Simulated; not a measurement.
# Ba2O9Nb5, PBE: a self-consistent calculation at fixed positions

Program: an electronic-structure code (development build), plane waves with its own PAW datasets. The cell is disordered. It was generated, and needn't be a real material.

## Input

Lengths are in Å, energies in eV and positions fractional. Keys for the starting density, mixing and convergence are left out.

```yaml
crystal:
  lattice:
    - [4.691944, -1.043185, 0.125145]
    - [-0.849238, 6.546702, 0.048481]
    - [-0.342789, 0.132941, 7.962333]
  atoms:
    - { symbol: Ba, position: [0.53384, 0.08765, 0.307155] }
    - { symbol: Ba, position: [0.979551, 0.606095, 0.356144] }
    - { symbol: O, position: [0.976967, 0.975467, 0.256296] }
    - { symbol: O, position: [0.280578, 0.347787, 0.429716] }
    - { symbol: O, position: [0.001775, 0.883322, 0.066517] }
    - { symbol: Nb, position: [0.372231, 0.729926, 0.019029] }
    - { symbol: Nb, position: [0.738935, 0.241167, 0.800743] }
    - { symbol: O, position: [0.0616, 0.759047, 0.807398] }
    - { symbol: O, position: [0.904487, 0.963917, 0.880133] }
    - { symbol: Nb, position: [0.112877, 0.274622, 0.087559] }
    - { symbol: O, position: [0.587389, 0.491078, 0.120031] }
    - { symbol: O, position: [0.804506, 0.561383, 0.663848] }
    - { symbol: O, position: [0.069307, 0.364515, 0.591259] }
    - { symbol: O, position: [0.382611, 0.077235, 0.992482] }
    - { symbol: Nb, position: [0.558319, 0.801523, 0.635355] }
    - { symbol: Nb, position: [0.174162, 0.060531, 0.641403] }
kpoints:
  mp_grid: { grid: [4, 3, 3], shift: [0.5, 0.0, 0.0] }
magnetization:
  spin_polarized: false
scf:
  occupations: { method: fermi_dirac }
  lower_state_search: "off"
hamiltonian:
  pseudopotentials: { kind: paw }
  xc: pbe
basis:
  ecutwfc: 420
```

## Result

- Free energy: -39749.8268 eV per cell, -2484.3642 eV per atom (its zero depends on the PAW datasets)
- Energy extrapolated to zero smearing: -39749.6147 eV per cell
- Valence electrons: 139
- k-points at the start of the run: 18
- Spin: not polarised

Electrons near each atom are the smooth valence density's integral over a sphere (radii in Å: Ba 1.40, O 0.95, Nb 1.40). The spheres may overlap, only waves up to 11 Å⁻¹ are summed, and the values aren't ionic charges.

| Atom | Electrons |
|---|---|
| Ba 1 | 7.61 |
| Ba 2 | 7.54 |
| O 3 | 5.61 |
| O 4 | 5.50 |
| O 5 | 5.54 |
| Nb 6 | 11.13 |
| Nb 7 | 11.19 |
| O 8 | 5.49 |
| O 9 | 5.57 |
| Nb 10 | 11.21 |
| O 11 | 5.53 |
| O 12 | 5.52 |
| O 13 | 5.56 |
| O 14 | 5.61 |
| Nb 15 | 11.14 |
| Nb 16 | 11.29 |

Long-wave Fourier components of the smooth valence density, as the integral over the cell of the density times exp(-iG·r), in electrons:

| h k l | d, Å | Re | Im |
|---|---|---|---|
| 0 0 1 | 7.967 | 10.1 | 10.1 |
| 0 1 0 | 6.205 | 14.2 | -2.01 |
| 0 1 1 | 4.954 | 3.33 | 8.58 |
| 0 1 -1 | 4.839 | 11.1 | -3.07 |
| 1 0 0 | 4.521 | 12.2 | -8.00 |
| 1 -1 0 | 4.443 | 5.60 | -0.60 |
| 0 0 2 | 3.983 | 0.42 | -18.1 |
| 1 0 -1 | 3.949 | 8.42 | -4.36 |
| 1 -1 -1 | 3.926 | -1.02 | 7.77 |
| 1 0 1 | 3.915 | -10.0 | -1.04 |
| 1 -1 1 | 3.836 | 0.23 | -7.67 |
| 0 1 2 | 3.390 | -2.62 | 5.22 |
| 0 1 -2 | 3.316 | -7.03 | -2.09 |
| 1 1 0 | 3.176 | -0.78 | -9.36 |

This state isn't known to be the ground state.
